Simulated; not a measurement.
# Li4S2O8, r2SCAN: a self-consistent calculation at fixed positions

Program: an electronic-structure code (development build), plane waves with its own PAW datasets. The cell is a slab in vacuum. It was generated, and needn't be a real material.

## Input

Lengths are in Å, energies in eV and positions fractional. Keys for the starting density, mixing and convergence are left out.

```yaml
crystal:
  lattice:
    - [5.954321, 0.0, 0.0]
    - [-0.007051, 4.735094, 0.0]
    - [0.0, 0.0, 12.200576]
  atoms:
    - { symbol: Li, position: [0.993881, 0.325546, 0.179751] }
    - { symbol: Li, position: [0.472327, 0.322312, 0.186904] }
    - { symbol: Li, position: [0.772367, 0.897346, 0.298657] }
    - { symbol: Li, position: [0.243819, 0.722914, 0.071249] }
    - { symbol: S, position: [0.751447, 0.789987, 0.064676] }
    - { symbol: S, position: [0.241476, 0.844706, 0.319878] }
    - { symbol: O, position: [0.458684, 0.905445, 0.2739] }
    - { symbol: O, position: [0.955243, 0.669362, 0.08833] }
    - { symbol: O, position: [0.552689, 0.706301, 0.099172] }
    - { symbol: O, position: [0.056576, 0.937855, 0.273883] }
    - { symbol: O, position: [0.722084, 0.431915, 0.306153] }
    - { symbol: O, position: [0.234578, 0.215829, 0.063158] }
    - { symbol: O, position: [0.247453, 0.541534, 0.262238] }
    - { symbol: O, position: [0.768531, 0.135479, 0.109026] }
kpoints:
  mp_grid: { grid: [3, 4, 1], shift: [0.0, 0.5, 0.0] }
magnetization:
  spin_polarized: false
scf:
  occupations: { method: fermi_dirac, width: 0.0417 }
  lower_state_search: "off"
hamiltonian:
  pseudopotentials: { kind: paw }
  xc: r2scan
basis:
  ecutwfc: 500
```

## Result

- Free energy: -7170.5102 eV per cell, -512.1793 eV per atom (its zero depends on the PAW datasets)
- Energy extrapolated to zero smearing: -7170.4620 eV per cell
- Valence electrons: 72
- k-points at the start of the run: 6
- Spin: not polarised

Electrons near each atom are the smooth valence density's integral over a sphere (radii in Å: Li 1.40, S 1.32, O 0.95). The spheres may overlap, only waves up to 11 Å⁻¹ are summed, and the values aren't ionic charges.

| Atom | Electrons |
|---|---|
| Li 1 | 3.66 |
| Li 2 | 3.26 |
| Li 3 | 3.64 |
| Li 4 | 3.58 |
| S 5 | 9.38 |
| S 6 | 9.47 |
| O 7 | 6.00 |
| O 8 | 6.11 |
| O 9 | 6.18 |
| O 10 | 6.25 |
| O 11 | 5.34 |
| O 12 | 5.39 |
| O 13 | 5.82 |
| O 14 | 5.64 |

Long-wave Fourier components of the smooth valence density, as its integral over the cell times exp(-iG·r), in electrons:

| h k l | d, Å | Re | Im |
|---|---|---|---|
| 0 0 1 | 12.201 | 22.4 | -52.2 |
| 0 0 2 | 6.100 | -14.9 | -16.0 |
| 1 0 0 | 5.954 | 0.98 | -0.60 |
| 1 0 1 | 5.351 | -0.11 | 3.75 |
| 1 0 -1 | 5.351 | 3.53 | 3.61 |
| 0 1 0 | 4.735 | 2.44 | 10.9 |
| 0 1 1 | 4.414 | 7.24 | -0.05 |
| 0 1 -1 | 4.414 | -8.21 | 3.61 |
| 1 0 2 | 4.261 | 6.58 | 3.25 |
| 1 0 -2 | 4.261 | -3.11 | 5.98 |
| 0 0 3 | 4.067 | 10.5 | -4.42 |
| 0 1 2 | 3.740 | -1.73 | -0.13 |
| 0 1 -2 | 3.740 | -0.33 | -3.51 |
| 1 -1 0 | 3.709 | -0.21 | 1.29 |

This state isn't known to be the ground state.
